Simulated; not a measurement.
# C2CuRb, PBE0: a self-consistent calculation at fixed positions

Program: an electronic-structure code (development build), plane waves with its own PAW datasets. The cell matches entry 1536174 of the Crystallography Open Database, at 1.038 times its volume per atom.

## Input

Lengths are in Å, energies in eV and positions fractional. Keys for the starting density, mixing and convergence are left out.

```yaml
crystal:
  lattice:
    - [4.516346, 0.0, 0.0]
    - [0.0, 4.516346, 0.0]
    - [0.0, 0.0, 4.978793]
  atoms:
    - { symbol: C, position: [0.0, 0.0, 0.378] }
    - { symbol: C, position: [0.0, 0.0, 0.622] }
    - { symbol: Cu, position: [0.0, 0.0, 0.0] }
    - { symbol: Rb, position: [0.5, 0.5, 0.5] }
kpoints:
  mp_grid: { grid: [3, 3, 2], shift: [0, 0, 0] }
magnetization:
  spin_polarized: false
scf:
  occupations: { method: fermi_dirac, width: 0.0109 }
hamiltonian:
  pseudopotentials: { kind: paw }
  xc: pbe0
basis:
  ecutwfc: 420
```

## Result

The hybrid ran on the mesh above. Its free energy and density were then corrected to a 4×4×4 mesh, by adding the change that a PBE run showed between the two meshes.

- Free energy: -10394.8461 eV per cell, -2598.7115 eV per atom (its zero depends on the PAW datasets)
- Valence electrons: 36
- k-points at the start of the run: 6
- Spin: not polarised

Electrons near each atom are the smooth valence density's integral over a sphere (radii in Å: C 1.06, Cu 1.40, Rb 1.40). The spheres may overlap, only waves up to 11 Å⁻¹ are summed, and the values aren't ionic charges.

| Atom | Electrons |
|---|---|
| C 1 | 4.38 |
| C 2 | 4.38 |
| Cu 3 | 18.88 |
| Rb 4 | 7.43 |

Long-wave Fourier components of the smooth valence density, as its integral over the cell times exp(-iG·r), in electrons:

| h k l | d, Å | Re | Im |
|---|---|---|---|
| 0 0 1 | 4.979 | 5.62 | 0.00 |
| 0 1 0 | 4.516 | 17.2 | 0.00 |
| 1 0 0 | 4.516 | 17.2 | 0.00 |
| 0 1 1 | 3.345 | 16.2 | 0.00 |
| 0 1 -1 | 3.345 | 16.2 | 0.00 |
| 1 0 1 | 3.345 | 16.2 | 0.00 |
| 1 0 -1 | 3.345 | 16.2 | 0.00 |
| 1 1 0 | 3.193 | 24.5 | 0.00 |
| 1 -1 0 | 3.193 | 24.5 | 0.00 |
| 1 1 1 | 2.688 | 7.30 | 0.00 |
| 1 1 -1 | 2.688 | 7.30 | 0.00 |
| 1 -1 1 | 2.688 | 7.30 | 0.00 |
| 1 -1 -1 | 2.688 | 7.30 | 0.00 |
| 0 0 2 | 2.489 | 16.5 | 0.00 |

This state isn't known to be the ground state.
